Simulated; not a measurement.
# Au2Ni2S4, PBE: a self-consistent calculation at fixed positions

Program: an electronic-structure code (development build), plane waves with its own PAW datasets. The cell is a known structure type with other elements put in, at an estimated volume. It was generated, and needn't be a real material.

## Input

Lengths are in Å, energies in eV and positions fractional. Keys for the starting density, mixing and convergence are left out.

```yaml
crystal:
  lattice:
    - [0.0, 5.56708413, 0.0]
    - [5.56708413, 0.0, 0.0]
    - [2.78354207, 2.78354207, -4.98028608]
  atoms:
    - { symbol: Au, position: [0.0, 0.0, 0.0] }
    - { symbol: Au, position: [0.75, 0.25, 0.5] }
    - { symbol: Ni, position: [0.5, 0.5, 0.0] }
    - { symbol: Ni, position: [0.25, 0.75, 0.5] }
    - { symbol: S, position: [0.375, 0.429, 0.75] }
    - { symbol: S, position: [0.571, 0.125, 0.25] }
    - { symbol: S, position: [0.875, 0.821, 0.75] }
    - { symbol: S, position: [0.179, 0.625, 0.25] }
kpoints:
  mp_grid: { grid: [4, 4, 4], shift: [0.0, 0.0, 0.0] }
magnetization:
  spin_polarized: false
scf:
  occupations: { method: fermi_dirac, width: 0.0926 }
  lower_state_search: "off"
hamiltonian:
  pseudopotentials: { kind: paw }
  xc: pbe
basis:
  ecutwfc: 420
```

## Result

- Free energy: -41587.0601 eV per cell, -5198.3825 eV per atom (its zero depends on the PAW datasets)
- Energy extrapolated to zero smearing: -41586.9619 eV per cell
- Valence electrons: 98
- k-points at the start of the run: 13
- Spin: not polarised

Electrons near each atom are the smooth valence density's integral over a sphere (radii in Å: Au 1.40, Ni 1.38, S 1.32). The spheres may overlap, only waves up to 11 Å⁻¹ are summed, and the values aren't ionic charges.

| Atom | Electrons |
|---|---|
| Au 1 | 17.79 |
| Au 2 | 17.79 |
| Ni 3 | 18.12 |
| Ni 4 | 18.12 |
| S 5 | 5.46 |
| S 6 | 5.46 |
| S 7 | 5.46 |
| S 8 | 5.46 |

Long-wave Fourier components of the smooth valence density, as its integral over the cell times exp(-iG·r), in electrons:

| h k l | d, Å | Re | Im |
|---|---|---|---|
| 0 1 0 | 4.860 | -2.42 | 2.42 |
| 0 1 1 | 4.860 | -2.42 | -2.42 |
| 1 0 0 | 4.860 | -2.42 | -2.42 |
| 1 0 1 | 4.860 | -2.42 | 2.42 |
| 1 1 0 | 3.088 | 51.4 | 10.1 |
| 1 1 2 | 3.088 | 51.4 | -10.1 |
| 1 -1 1 | 3.088 | 51.4 | 10.1 |
| 1 -1 -1 | 3.088 | 51.4 | -10.1 |
| 0 1 2 | 2.852 | -0.94 | 0.94 |
| 0 1 -1 | 2.852 | -0.94 | -0.94 |
| 1 0 2 | 2.852 | -0.94 | -0.94 |
| 1 0 -1 | 2.852 | -0.94 | 0.94 |
| 0 2 1 | 2.784 | 40.0 | 0.00 |
| 2 0 1 | 2.784 | 40.0 | 0.00 |

This state isn't known to be the ground state.
